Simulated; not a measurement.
# Nd2Ge2, a composed functional: a self-consistent calculation at fixed positions

Program: an electronic-structure code (development build), plane waves with its own PAW datasets. The cell is disordered. It was generated, and needn't be a real material.

## Input

Lengths are in Å, energies in eV and positions fractional. Keys for the starting density, mixing and convergence are left out.

```yaml
crystal:
  lattice:
    - [4.1147, 0.24052, -0.461661]
    - [0.438485, 5.080111, -0.321736]
    - [0.920172, 0.065952, 5.750596]
  atoms:
    - { symbol: Nd, position: [0.985837, 0.550246, 0.925985] }
    - { symbol: Nd, position: [0.426521, 0.043509, 0.201052] }
    - { symbol: Ge, position: [0.886839, 0.129787, 0.576051] }
    - { symbol: Ge, position: [0.432014, 0.876381, 0.691014] }
kpoints:
  mp_grid: { grid: [5, 4, 3], shift: [0.0, 0.0, 0.0] }
magnetization:
  spin_polarized: false
scf:
  occupations: { method: fermi_dirac }
  lower_state_search: "off"
hamiltonian:
  pseudopotentials: { kind: paw }
  xc: { exchange: rpbe, correlation: lyp }
basis:
  ecutwfc: 420
```

## Result

- Free energy: -23267.9861 eV per cell, -5816.9965 eV per atom (its zero depends on the PAW datasets)
- Energy extrapolated to zero smearing: -23267.4547 eV per cell
- Valence electrons: 56
- k-points at the start of the run: 31
- Spin: not polarised

Electrons near each atom are the smooth valence density's integral over a sphere (radii in Å: Nd 1.40, Ge 1.40). The spheres may overlap, only waves up to 11 Å⁻¹ are summed, and the values aren't ionic charges.

| Atom | Electrons |
|---|---|
| Nd 1 | 11.57 |
| Nd 2 | 11.62 |
| Ge 3 | 12.98 |
| Ge 4 | 13.06 |

Long-wave Fourier components of the smooth valence density, as the integral over the cell of the density times exp(-iG·r), in electrons:

| h k l | d, Å | Re | Im |
|---|---|---|---|
| 0 0 1 | 5.812 | -2.41 | 11.8 |
| 0 1 0 | 5.046 | 17.0 | 0.13 |
| 1 0 0 | 4.095 | -0.91 | -0.49 |
| 0 1 -1 | 3.898 | -7.40 | 6.83 |
| 0 1 1 | 3.728 | -20.7 | 5.35 |
| 1 1 0 | 3.446 | -8.20 | -10.7 |
| 1 0 1 | 3.435 | -1.57 | -0.25 |
| 1 0 -1 | 3.266 | 3.43 | -9.13 |
| 1 1 1 | 2.983 | -7.76 | 9.50 |
| 1 -1 0 | 2.967 | -19.4 | 6.17 |
| 1 1 -1 | 2.946 | -21.8 | 0.73 |
| 0 0 2 | 2.906 | -2.76 | -12.5 |
| 1 -1 1 | 2.715 | -13.0 | -18.6 |
| 1 -1 -1 | 2.575 | 6.42 | -5.76 |

This state isn't known to be the ground state. Spin polarisation was switched off, and a magnetic state may lie much lower.
